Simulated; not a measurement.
# O6Pb2TeP, r2SCAN: a self-consistent calculation at fixed positions

Program: an electronic-structure code (development build), plane waves with its own PAW datasets. The cell is a known structure type with other elements put in, at an estimated volume. It was generated, and needn't be a real material.

## Input

Lengths are in Å, energies in eV and positions fractional. Keys for the starting density, mixing and convergence are left out.

```yaml
crystal:
  lattice:
    - [0.0, 3.962581, 3.962581]
    - [3.962581, 0.0, 3.962581]
    - [3.962581, 3.962581, 0.0]
  atoms:
    - { symbol: O, position: [0.7392, 0.2608, 0.2608] }
    - { symbol: O, position: [0.2608, 0.7392, 0.2608] }
    - { symbol: O, position: [0.2608, 0.7392, 0.7392] }
    - { symbol: O, position: [0.7392, 0.2608, 0.7392] }
    - { symbol: O, position: [0.2608, 0.2608, 0.7392] }
    - { symbol: O, position: [0.7392, 0.7392, 0.2608] }
    - { symbol: Pb, position: [0.25, 0.25, 0.25] }
    - { symbol: Pb, position: [0.75, 0.75, 0.75] }
    - { symbol: Te, position: [0.5, 0.5, 0.5] }
    - { symbol: P, position: [0.0, 0.0, 0.0] }
kpoints:
  mp_grid: { grid: [4, 4, 4], shift: [0.0, 0.0, 0.0] }
magnetization:
  spin_polarized: false
scf:
  occupations: { method: methfessel_paxton, width: 0.1107 }
  lower_state_search: "off"
hamiltonian:
  pseudopotentials: { kind: paw }
  xc: r2scan
basis:
  ecutwfc: 500
```

## Result

- Free energy: -34999.4143 eV per cell, -3499.9414 eV per atom (its zero depends on the PAW datasets)
- Energy extrapolated to zero smearing: -34999.4091 eV per cell
- Valence electrons: 85
- k-points at the start of the run: 8
- Spin: not polarised

Electrons near each atom are the smooth valence density's integral over a sphere (radii in Å: O 0.95, Pb 1.40, Te 1.40, P 1.39). The spheres may overlap, only waves up to 11 Å⁻¹ are summed, and the values aren't ionic charges.

| Atom | Electrons |
|---|---|
| O 1 | 5.79 |
| O 2 | 5.79 |
| O 3 | 5.79 |
| O 4 | 5.79 |
| O 5 | 5.79 |
| O 6 | 5.79 |
| Pb 7 | 11.77 |
| Pb 8 | 11.77 |
| Te 9 | 15.72 |
| P 10 | 4.57 |

Long-wave Fourier components of the smooth valence density, as its integral over the cell times exp(-iG·r), in electrons:

| h k l | d, Å | Re | Im |
|---|---|---|---|
| 0 1 0 | 4.576 | -11.2 | 0.00 |
| 1 0 0 | 4.576 | -11.2 | 0.00 |
| 0 0 1 | 4.576 | -11.2 | 0.00 |
| 1 1 1 | 4.576 | -11.2 | 0.00 |
| 0 1 1 | 3.963 | 5.35 | 0.00 |
| 1 0 1 | 3.963 | 5.35 | 0.00 |
| 1 1 0 | 3.963 | 5.35 | 0.00 |
| 1 -1 0 | 2.802 | 15.4 | 0.00 |
| 0 1 -1 | 2.802 | 15.4 | 0.00 |
| 1 0 -1 | 2.802 | 15.4 | 0.00 |
| 1 2 1 | 2.802 | 15.4 | 0.00 |
| 2 1 1 | 2.802 | 15.4 | 0.00 |
| 1 1 2 | 2.802 | 15.4 | 0.00 |
| 0 2 1 | 2.389 | -6.10 | 0.00 |

This state isn't known to be the ground state.
